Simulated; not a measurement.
# Sc2Co4, PBE: a self-consistent calculation at fixed positions

Program: an electronic-structure code (development build), plane waves with its own PAW datasets. The cell is strained, with displaced atoms. It was generated, and needn't be a real material.

## Input

Lengths are in Å, energies in eV and positions fractional. Keys for the starting density, mixing and convergence are left out.

```yaml
crystal:
  lattice:
    - [0.0165, 3.363227, 3.476166]
    - [3.482856, 0.053167, 3.439498]
    - [3.507948, 3.351652, 0.028075]
  atoms:
    - { symbol: Sc, position: [0.008878, 0.026347, 0.967474] }
    - { symbol: Sc, position: [0.227485, 0.256393, 0.280188] }
    - { symbol: Co, position: [0.606071, 0.625783, 0.595345] }
    - { symbol: Co, position: [0.095822, 0.665322, 0.589878] }
    - { symbol: Co, position: [0.604938, 0.595128, 0.147029] }
    - { symbol: Co, position: [0.645125, 0.111918, 0.604543] }
kpoints:
  mp_grid: { grid: [5, 5, 5], shift: [0.5, 0.5, 0.0] }
magnetization:
  spin_polarized: false
scf:
  occupations: { method: methfessel_paxton, width: 0.0136 }
  lower_state_search: "off"
hamiltonian:
  pseudopotentials: { kind: paw }
  xc: pbe
basis:
  ecutwfc: 420
```

## Result

- Free energy: -24777.5336 eV per cell, -4129.5889 eV per atom (its zero depends on the PAW datasets)
- Energy extrapolated to zero smearing: -24777.5336 eV per cell
- Valence electrons: 90
- k-points at the start of the run: 63
- Spin: not polarised

Electrons near each atom are the smooth valence density's integral over a sphere (radii in Å: Sc 1.40, Co 1.39). The spheres may overlap, only waves up to 11 Å⁻¹ are summed, and the values aren't ionic charges.

| Atom | Electrons |
|---|---|
| Sc 1 | 9.73 |
| Sc 2 | 9.82 |
| Co 3 | 17.08 |
| Co 4 | 17.18 |
| Co 5 | 17.11 |
| Co 6 | 17.21 |

Long-wave Fourier components of the smooth valence density, as its integral over the cell times exp(-iG·r), in electrons:

| h k l | d, Å | Re | Im |
|---|---|---|---|
| 1 1 1 | 3.986 | -10.6 | -13.8 |
| 1 0 0 | 3.960 | -10.5 | 12.5 |
| 0 0 1 | 3.941 | -20.3 | 6.87 |
| 0 1 0 | 3.902 | -10.7 | 12.1 |
| 0 1 1 | 3.487 | -1.31 | 1.82 |
| 1 1 0 | 3.443 | 7.11 | -1.57 |
| 1 0 1 | 3.330 | -1.12 | 0.90 |
| 1 0 -1 | 2.453 | 9.92 | -5.74 |
| 1 2 1 | 2.447 | 10.1 | -3.91 |
| 1 1 2 | 2.423 | 10.2 | 0.30 |
| 2 1 1 | 2.417 | 11.2 | -5.45 |
| 1 -1 0 | 2.394 | 11.1 | -0.23 |
| 0 1 -1 | 2.371 | 8.79 | -11.1 |
| 1 2 2 | 2.101 | 21.9 | -10.8 |

This state isn't known to be the ground state.
